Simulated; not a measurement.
# Sn2K2Sb2, PBE0: a self-consistent calculation at fixed positions

Program: an electronic-structure code (development build), plane waves with its own PAW datasets. The cell is a crystal's, with a point defect. It was generated, and needn't be a real material.

## Input

Lengths are in Å, energies in eV and positions fractional. Keys for the starting density, mixing and convergence are left out.

```yaml
crystal:
  lattice:
    - [2.191871, 3.846259, -0.047403]
    - [-2.212835, 3.858363, -0.045219]
    - [-0.0066, -0.161545, 13.550957]
  atoms:
    - { symbol: Sn, position: [0.352078, 0.340834, 0.708767] }
    - { symbol: K, position: [0.62651, 0.636767, 0.201112] }
    - { symbol: K, position: [0.059982, 0.951991, 0.018836] }
    - { symbol: Sn, position: [0.969759, 0.997952, 0.506653] }
    - { symbol: Sb, position: [0.34817, 0.298533, 0.3987] }
    - { symbol: Sb, position: [0.672936, 0.623501, 0.89451] }
kpoints:
  mp_grid: { grid: [3, 3, 1], shift: [0, 0, 0] }
magnetization:
  spin_polarized: false
scf:
  occupations: { method: gaussian, width: 0.0188 }
hamiltonian:
  pseudopotentials: { kind: paw }
  xc: pbe0
basis:
  ecutwfc: 420
```

## Result

The hybrid ran on the mesh above. Its free energy and density were then corrected to a 5×5×2 mesh, by adding the change that a PBE run showed between the two meshes.

- Free energy: -28107.0103 eV per cell, -4684.5017 eV per atom (its zero depends on the PAW datasets)
- Valence electrons: 76
- k-points at the start of the run: 5
- Spin: not polarised

Electrons near each atom are the smooth valence density's integral over a sphere (radii in Å: Sn 1.40, K 1.40, Sb 1.40). The spheres may overlap, only waves up to 11 Å⁻¹ are summed, and the values aren't ionic charges.

| Atom | Electrons |
|---|---|
| Sn 1 | 11.86 |
| K 2 | 7.83 |
| K 3 | 7.96 |
| Sn 4 | 12.12 |
| Sb 5 | 13.10 |
| Sb 6 | 13.02 |

Long-wave Fourier components of the smooth valence density, as its integral over the cell times exp(-iG·r), in electrons:

| h k l | d, Å | Re | Im |
|---|---|---|---|
| 0 0 1 | 13.548 | -6.05 | 4.80 |
| 0 0 2 | 6.774 | 10.0 | 12.6 |
| 0 0 3 | 4.516 | -2.88 | -4.65 |
| 1 1 0 | 3.851 | 2.19 | 2.86 |
| 0 1 0 | 3.833 | -4.41 | -4.35 |
| 1 0 0 | 3.815 | -5.87 | -3.14 |
| 1 1 -1 | 3.728 | 3.13 | -19.9 |
| 0 1 -1 | 3.699 | -8.91 | 22.8 |
| 1 0 -1 | 3.684 | -2.99 | 14.4 |
| 1 1 1 | 3.682 | -3.31 | -21.9 |
| 0 1 1 | 3.677 | -5.38 | 14.5 |
| 1 0 1 | 3.660 | -2.42 | 12.2 |
| 0 0 4 | 3.387 | 3.51 | 18.8 |
| 1 1 -2 | 3.383 | 12.2 | 7.20 |

This state isn't known to be the ground state.
